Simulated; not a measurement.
# P4S2Sc4, LC-ωPBE: a self-consistent calculation at fixed positions

Program: an electronic-structure code (development build), plane waves with its own PAW datasets. The cell is a known structure type with other elements put in, at an estimated volume. It was generated, and needn't be a real material.

## Input

Lengths are in Å, energies in eV and positions fractional. Keys for the starting density, mixing and convergence are left out.

```yaml
crystal:
  lattice:
    - [1.884497, 3.264041, 0.0]
    - [-1.884497, 3.264041, 0.0]
    - [0.0, 0.0, 13.406079]
  atoms:
    - { symbol: P, position: [0.3333, 0.3334, 0.0661] }
    - { symbol: P, position: [0.6666, 0.6667, 0.5661] }
    - { symbol: P, position: [0.3333, 0.3334, 0.4339] }
    - { symbol: P, position: [0.6667, 0.6667, 0.9339] }
    - { symbol: S, position: [0.0, 0.0, 0.25] }
    - { symbol: S, position: [0.0, 0.0, 0.75] }
    - { symbol: Sc, position: [0.3333, 0.3334, 0.89298] }
    - { symbol: Sc, position: [0.6666, 0.6667, 0.39298] }
    - { symbol: Sc, position: [0.3333, 0.3334, 0.60702] }
    - { symbol: Sc, position: [0.6667, 0.6667, 0.10702] }
kpoints:
  mp_grid: { grid: [3, 3, 1], shift: [0, 0, 0] }
magnetization:
  spin_polarized: false
scf:
  occupations: { method: gaussian, width: 0.2982 }
hamiltonian:
  pseudopotentials: { kind: paw }
  xc: lc_wpbe
basis:
  ecutwfc: 420
```

## Result

The hybrid ran on the mesh above. Its free energy and density were then corrected to a 6×6×2 mesh, by adding the change that a PBE run showed between the two meshes.

- Free energy: -13379.8288 eV per cell, -1337.9829 eV per atom (its zero depends on the PAW datasets)
- Valence electrons: 76
- k-points at the start of the run: 4
- Spin: not polarised

Electrons near each atom are the smooth valence density's integral over a sphere (radii in Å: P 1.39, S 1.32, Sc 1.40). The spheres may overlap, only waves up to 11 Å⁻¹ are summed, and the values aren't ionic charges.

| Atom | Electrons |
|---|---|
| P 1 | 5.21 |
| P 2 | 5.21 |
| P 3 | 5.21 |
| P 4 | 5.21 |
| S 5 | 5.30 |
| S 6 | 5.30 |
| Sc 7 | 10.28 |
| Sc 8 | 10.28 |
| Sc 9 | 10.28 |
| Sc 10 | 10.28 |

Long-wave Fourier components of the smooth valence density, as its integral over the cell times exp(-iG·r), in electrons:

| h k l | d, Å | Re | Im |
|---|---|---|---|
| 0 0 2 | 6.703 | 9.32 | 0.00 |
| 0 0 4 | 3.352 | -19.2 | 0.00 |
| 0 1 0 | 3.264 | -11.8 | 0.01 |
| 1 1 0 | 3.264 | -11.8 | 0.00 |
| 1 0 0 | 3.264 | -11.8 | 0.00 |
| 0 1 1 | 3.171 | 11.3 | 0.00 |
| 0 1 -1 | 3.171 | -11.3 | 0.00 |
| 1 1 1 | 3.171 | -11.3 | 0.00 |
| 1 1 -1 | 3.171 | 11.3 | 0.00 |
| 1 0 1 | 3.171 | 11.3 | 0.00 |
| 1 0 -1 | 3.171 | -11.3 | 0.00 |
| 0 1 2 | 2.935 | -10.3 | 0.00 |
| 0 1 -2 | 2.935 | -10.3 | 0.00 |
| 1 0 2 | 2.935 | -10.3 | 0.00 |

This state isn't known to be the ground state.
